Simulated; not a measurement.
# DyAs6ReBa2, a composed functional: a self-consistent calculation at fixed positions

Program: an electronic-structure code (development build), plane waves with its own PAW datasets. The cell is a known structure type with other elements put in, at an estimated volume. It was generated, and needn't be a real material.

## Input

Lengths are in Å, energies in eV and positions fractional. Keys for the starting density, mixing and convergence are left out.

```yaml
crystal:
  lattice:
    - [0.0, 4.825753, 4.825753]
    - [4.825753, 0.0, 4.825753]
    - [4.825753, 4.825753, 0.0]
  atoms:
    - { symbol: Dy, position: [0.5, 0.5, 0.5] }
    - { symbol: As, position: [0.75, 0.25, 0.25] }
    - { symbol: As, position: [0.25, 0.75, 0.25] }
    - { symbol: As, position: [0.25, 0.75, 0.75] }
    - { symbol: As, position: [0.75, 0.25, 0.75] }
    - { symbol: As, position: [0.25, 0.25, 0.75] }
    - { symbol: As, position: [0.75, 0.75, 0.25] }
    - { symbol: Re, position: [0.0, 0.0, 0.0] }
    - { symbol: Ba, position: [0.25, 0.25, 0.25] }
    - { symbol: Ba, position: [0.75, 0.75, 0.75] }
kpoints:
  mp_grid: { grid: [3, 3, 3], shift: [0.0, 0.0, 0.0] }
magnetization:
  spin_polarized: false
scf:
  occupations: { method: fermi_dirac }
  lower_state_search: standard
hamiltonian:
  pseudopotentials: { kind: paw }
  xc: { exchange: r2scan, correlation: pbe }
basis:
  ecutwfc: 500
```

## Result

- Free energy: -62606.2100 eV per cell, -6260.6210 eV per atom (its zero depends on the PAW datasets)
- Energy extrapolated to zero smearing: -62606.1236 eV per cell
- Valence electrons: 145
- k-points at the start of the run: 14 (the crystal's symmetry wasn't imposed)
- Spin: not polarised

Electrons near each atom are the smooth valence density's integral over a sphere (radii in Å: Dy 1.40, As 1.40, Re 1.40, Ba 1.40). The spheres may overlap, only waves up to 11 Å⁻¹ are summed, and the values aren't ionic charges.

| Atom | Electrons |
|---|---|
| Dy 1 | 18.84 |
| As 2 | 14.30 |
| As 3 | 14.30 |
| As 4 | 14.30 |
| As 5 | 14.30 |
| As 6 | 14.30 |
| As 7 | 14.30 |
| Re 8 | 14.04 |
| Ba 9 | 7.36 |
| Ba 10 | 7.36 |

Long-wave Fourier components of the smooth valence density, as its integral over the cell times exp(-iG·r), in electrons:

| h k l | d, Å | Re | Im |
|---|---|---|---|
| 0 0 1 | 5.572 | -4.81 | 0.00 |
| 0 1 0 | 5.572 | -4.81 | 0.00 |
| 1 0 0 | 5.572 | -4.81 | 0.00 |
| 1 1 1 | 5.572 | -4.81 | 0.00 |
| 0 1 1 | 4.826 | 40.9 | 0.00 |
| 1 0 1 | 4.826 | 40.9 | 0.00 |
| 1 1 0 | 4.826 | 40.9 | 0.00 |
| 0 1 -1 | 3.412 | 9.70 | 0.00 |
| 1 0 -1 | 3.412 | 9.70 | 0.00 |
| 1 1 2 | 3.412 | 9.70 | 0.00 |
| 1 2 1 | 3.412 | 9.70 | 0.00 |
| 1 -1 0 | 3.412 | 9.70 | 0.00 |
| 2 1 1 | 3.412 | 9.70 | 0.00 |
| 0 1 2 | 2.910 | -4.29 | 0.00 |

This state isn't known to be the ground state.
